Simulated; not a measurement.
# Cu4S2O10, a composed functional: a self-consistent calculation at fixed positions

Program: an electronic-structure code (development build), plane waves with its own PAW datasets. The cell is strained, with displaced atoms. It was generated, and needn't be a real material.

## Input

Lengths are in Å, energies in eV and positions fractional. Keys for the starting density, mixing and convergence are left out.

```yaml
crystal:
  lattice:
    - [4.806451, 3.217986, 0.107904]
    - [4.836582, -3.262665, 0.113088]
    - [-0.753177, -3.232176, -6.629069]
  atoms:
    - { symbol: Cu, position: [0.498036, 0.003054, 0.001311] }
    - { symbol: Cu, position: [0.99678, 0.502094, 0.995779] }
    - { symbol: Cu, position: [0.852565, 0.069015, 0.778775] }
    - { symbol: Cu, position: [0.138906, 0.929237, 0.21767] }
    - { symbol: S, position: [0.287984, 0.606116, 0.686633] }
    - { symbol: S, position: [0.710603, 0.409119, 0.316162] }
    - { symbol: O, position: [0.479219, 0.697884, 0.776518] }
    - { symbol: O, position: [0.520711, 0.290886, 0.222075] }
    - { symbol: O, position: [0.830774, 0.297467, 0.537598] }
    - { symbol: O, position: [0.166912, 0.704441, 0.458175] }
    - { symbol: O, position: [0.129237, 0.153703, 0.977459] }
    - { symbol: O, position: [0.87056, 0.853101, 0.018771] }
    - { symbol: O, position: [0.423964, 0.312871, 0.744913] }
    - { symbol: O, position: [0.949463, 0.320858, 0.246661] }
    - { symbol: O, position: [0.571459, 0.699388, 0.250662] }
    - { symbol: O, position: [0.050384, 0.679582, 0.750128] }
kpoints:
  mp_grid: { grid: [4, 4, 3], shift: [0.0, 0.5, 0.5] }
magnetization:
  spin_polarized: false
scf:
  occupations: { method: fermi_dirac }
  lower_state_search: "off"
hamiltonian:
  pseudopotentials: { kind: paw }
  xc: { exchange: slater, correlation: lyp }
basis:
  ecutwfc: 420
```

## Result

- Free energy: -33274.6669 eV per cell, -2079.6667 eV per atom (its zero depends on the PAW datasets)
- Energy extrapolated to zero smearing: -33274.5078 eV per cell
- Valence electrons: 148
- k-points at the start of the run: 24
- Spin: not polarised

Electrons near each atom are the smooth valence density's integral over a sphere (radii in Å: Cu 1.40, S 1.32, O 0.95). The spheres may overlap, only waves up to 11 Å⁻¹ are summed, and the values aren't ionic charges.

| Atom | Electrons |
|---|---|
| Cu 1 | 18.62 |
| Cu 2 | 18.60 |
| Cu 3 | 18.59 |
| Cu 4 | 18.63 |
| S 5 | 9.89 |
| S 6 | 9.39 |
| O 7 | 5.94 |
| O 8 | 5.76 |
| O 9 | 5.88 |
| O 10 | 5.83 |
| O 11 | 5.57 |
| O 12 | 5.58 |
| O 13 | 5.82 |
| O 14 | 5.74 |
| O 15 | 5.84 |
| O 16 | 5.80 |

Long-wave Fourier components of the smooth valence density, as its integral over the cell times exp(-iG·r), in electrons:

| h k l | d, Å | Re | Im |
|---|---|---|---|
| 0 0 1 | 6.612 | 40.4 | 0.41 |
| 0 1 0 | 5.131 | 15.6 | 0.26 |
| 1 0 -1 | 5.088 | 15.9 | -0.06 |
| 0 1 1 | 4.856 | 20.7 | -1.06 |
| 1 0 0 | 4.826 | 21.5 | 0.56 |
| 1 1 0 | 4.777 | 9.70 | 1.00 |
| 1 1 -1 | 4.153 | -10.7 | 0.07 |
| 1 1 1 | 3.641 | -59.5 | -0.06 |
| 0 1 -1 | 3.551 | 10.8 | 0.77 |
| 1 0 -2 | 3.534 | 9.21 | -1.00 |
| 0 0 2 | 3.306 | -11.6 | -0.08 |
| 0 1 2 | 3.287 | -8.44 | -2.09 |
| 1 0 1 | 3.280 | -6.70 | -0.02 |
| 1 -1 -1 | 3.240 | 19.5 | -0.57 |

This state isn't known to be the ground state.
